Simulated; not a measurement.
# N6FeC6Ag3, r2SCAN: a self-consistent calculation at fixed positions

Program: an electronic-structure code (development build), plane waves with its own PAW datasets. The cell matches entry 4124085 of the Crystallography Open Database, at 1.024 times its volume per atom.

## Input

Lengths are in Å, energies in eV and positions fractional. Keys for the starting density, mixing and convergence are left out.

```yaml
crystal:
  lattice:
    - [6.77172422, 0.0, 0.0]
    - [-3.38586211, 5.8644894, 0.0]
    - [0.0, 0.0, 7.58063739]
  atoms:
    - { symbol: "N", position: [0.34271, 0.0, 0.26911] }
    - { symbol: "N", position: [0.0, 0.34271, 0.26911] }
    - { symbol: "N", position: [0.65729, 0.65729, 0.26911] }
    - { symbol: "N", position: [0.0, 0.65729, 0.73089] }
    - { symbol: "N", position: [0.65729, 0.0, 0.73089] }
    - { symbol: "N", position: [0.34271, 0.34271, 0.73089] }
    - { symbol: Fe, position: [0.0, 0.0, 0.0] }
    - { symbol: C, position: [0.22468, 0.0, 0.15765] }
    - { symbol: C, position: [0.0, 0.22468, 0.15765] }
    - { symbol: C, position: [0.77532, 0.77532, 0.15765] }
    - { symbol: C, position: [0.0, 0.77532, 0.84235] }
    - { symbol: C, position: [0.77532, 0.0, 0.84235] }
    - { symbol: C, position: [0.22468, 0.22468, 0.84235] }
    - { symbol: Ag, position: [0.5, 0.0, 0.5] }
    - { symbol: Ag, position: [0.0, 0.5, 0.5] }
    - { symbol: Ag, position: [0.5, 0.5, 0.5] }
kpoints:
  mp_grid: { grid: [3, 3, 3], shift: [0.0, 0.0, 0.0] }
magnetization:
  spin_polarized: true
scf:
  occupations: { method: gaussian, width: 0.0165 }
hamiltonian:
  pseudopotentials: { kind: paw }
  xc: r2scan
basis:
  ecutwfc: 500
```

## Result

- Free energy: -31109.9189 eV per cell, -1944.3699 eV per atom (its zero depends on the PAW datasets)
- Energy extrapolated to zero smearing: -31109.9189 eV per cell
- Valence electrons: 127
- k-points at the start of the run: 14 (the crystal's symmetry wasn't imposed)
- Spin: collinear
- Total spin moment of the cell: about 1.0 μB

Electrons near each atom are the smooth valence density's integral over a sphere (radii in Å: N 1.02, Fe 1.40, C 1.06, Ag 1.40). The spheres may overlap, only waves up to 11 Å⁻¹ are summed, and the values aren't ionic charges. The spin moments are the program's own, from other spheres that don't overlap.

| Atom | Electrons | Spin moment, μB |
|---|---|---|
| N 1 | 5.37 | 0.01 |
| N 2 | 5.37 | 0.01 |
| N 3 | 5.37 | 0.01 |
| N 4 | 5.37 | 0.01 |
| N 5 | 5.37 | 0.01 |
| N 6 | 5.37 | 0.01 |
| Fe 7 | 17.06 | 0.87 |
| C 8 | 4.60 | -0.01 |
| C 9 | 4.60 | -0.01 |
| C 10 | 4.60 | -0.01 |
| C 11 | 4.60 | -0.01 |
| C 12 | 4.60 | -0.01 |
| C 13 | 4.60 | -0.01 |
| Ag 14 | 18.10 | 0.01 |
| Ag 15 | 18.10 | 0.01 |
| Ag 16 | 18.10 | 0.01 |

Long-wave Fourier components of the smooth valence density, as its integral over the cell times exp(-iG·r), in electrons:

| h k l | d, Å | Re | Im |
|---|---|---|---|
| 0 0 1 | 7.581 | -29.2 | 0.00 |
| 0 1 0 | 5.864 | 5.63 | 0.00 |
| 1 0 0 | 5.864 | 5.63 | 0.00 |
| 1 -1 0 | 5.864 | 5.63 | 0.00 |
| 0 1 1 | 4.638 | 33.9 | 0.00 |
| 0 1 -1 | 4.638 | 33.9 | 0.00 |
| 1 0 1 | 4.638 | 33.9 | 0.00 |
| 1 0 -1 | 4.638 | 33.9 | 0.00 |
| 1 -1 1 | 4.638 | 33.9 | 0.00 |
| 1 -1 -1 | 4.638 | 33.9 | 0.00 |
| 0 0 2 | 3.790 | 26.8 | 0.00 |
| 1 1 0 | 3.386 | -15.5 | 0.00 |
| 1 -2 0 | 3.386 | -15.5 | 0.00 |
| 2 -1 0 | 3.386 | -15.5 | 0.00 |

This state isn't known to be the ground state.
